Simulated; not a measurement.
# PrPt5, PBE: a self-consistent calculation at fixed positions

Program: an electronic-structure code (development build), plane waves with its own PAW datasets. The cell matches entry 1537893 of the Crystallography Open Database, at 1.035 times its volume per atom.

## Input

Lengths are in Å, energies in eV and positions fractional. Keys for the starting density, mixing and convergence are left out.

```yaml
crystal:
  lattice:
    - [2.704888, 4.685, 0.0]
    - [-2.704888, 4.685, 0.0]
    - [0.0, 0.0, 4.435652]
  atoms:
    - { symbol: Pr, position: [0.0, 0.0, 0.0] }
    - { symbol: Pt, position: [0.5, 0.5, 0.5] }
    - { symbol: Pt, position: [0.5, 0.0, 0.5] }
    - { symbol: Pt, position: [0.0, 0.5, 0.5] }
    - { symbol: Pt, position: [0.3333, 0.3334, 0.0] }
    - { symbol: Pt, position: [0.6666, 0.6667, 0.0] }
kpoints:
  mp_grid: { grid: [4, 4, 4], shift: [0.0, 0.0, 0.0] }
magnetization:
  spin_polarized: false
scf:
  occupations: { method: fermi_dirac }
  lower_state_search: "off"
hamiltonian:
  pseudopotentials: { kind: paw }
  xc: pbe
basis:
  ecutwfc: 420
```

## Result

- Free energy: -69553.4293 eV per cell, -11592.2382 eV per atom (its zero depends on the PAW datasets)
- Energy extrapolated to zero smearing: -69553.1536 eV per cell
- Valence electrons: 103
- k-points at the start of the run: 21
- Spin: not polarised

Electrons near each atom are the smooth valence density's integral over a sphere (radii in Å: Pr 1.40, Pt 1.40). The spheres may overlap, only waves up to 11 Å⁻¹ are summed, and the values aren't ionic charges.

| Atom | Electrons |
|---|---|
| Pr 1 | 10.32 |
| Pt 2 | 17.09 |
| Pt 3 | 17.09 |
| Pt 4 | 17.09 |
| Pt 5 | 17.06 |
| Pt 6 | 17.06 |

Long-wave Fourier components of the smooth valence density, as its integral over the cell times exp(-iG·r), in electrons:

| h k l | d, Å | Re | Im |
|---|---|---|---|
| 0 1 0 | 4.685 | -20.1 | 0.00 |
| 1 0 0 | 4.685 | -20.1 | 0.00 |
| 1 1 0 | 4.685 | -20.1 | 0.00 |
| 0 0 1 | 4.436 | -5.57 | 0.00 |
| 0 1 1 | 3.221 | 6.09 | 0.00 |
| 0 1 -1 | 3.221 | 6.09 | 0.00 |
| 1 0 1 | 3.221 | 6.09 | 0.00 |
| 1 0 -1 | 3.221 | 6.09 | 0.00 |
| 1 1 1 | 3.221 | 6.09 | 0.00 |
| 1 1 -1 | 3.221 | 6.09 | 0.00 |
| 1 -1 0 | 2.705 | 14.2 | 0.01 |
| 1 2 0 | 2.705 | 14.2 | -0.01 |
| 2 1 0 | 2.705 | 14.2 | 0.01 |
| 0 2 0 | 2.342 | 19.8 | 0.01 |

This state isn't known to be the ground state.
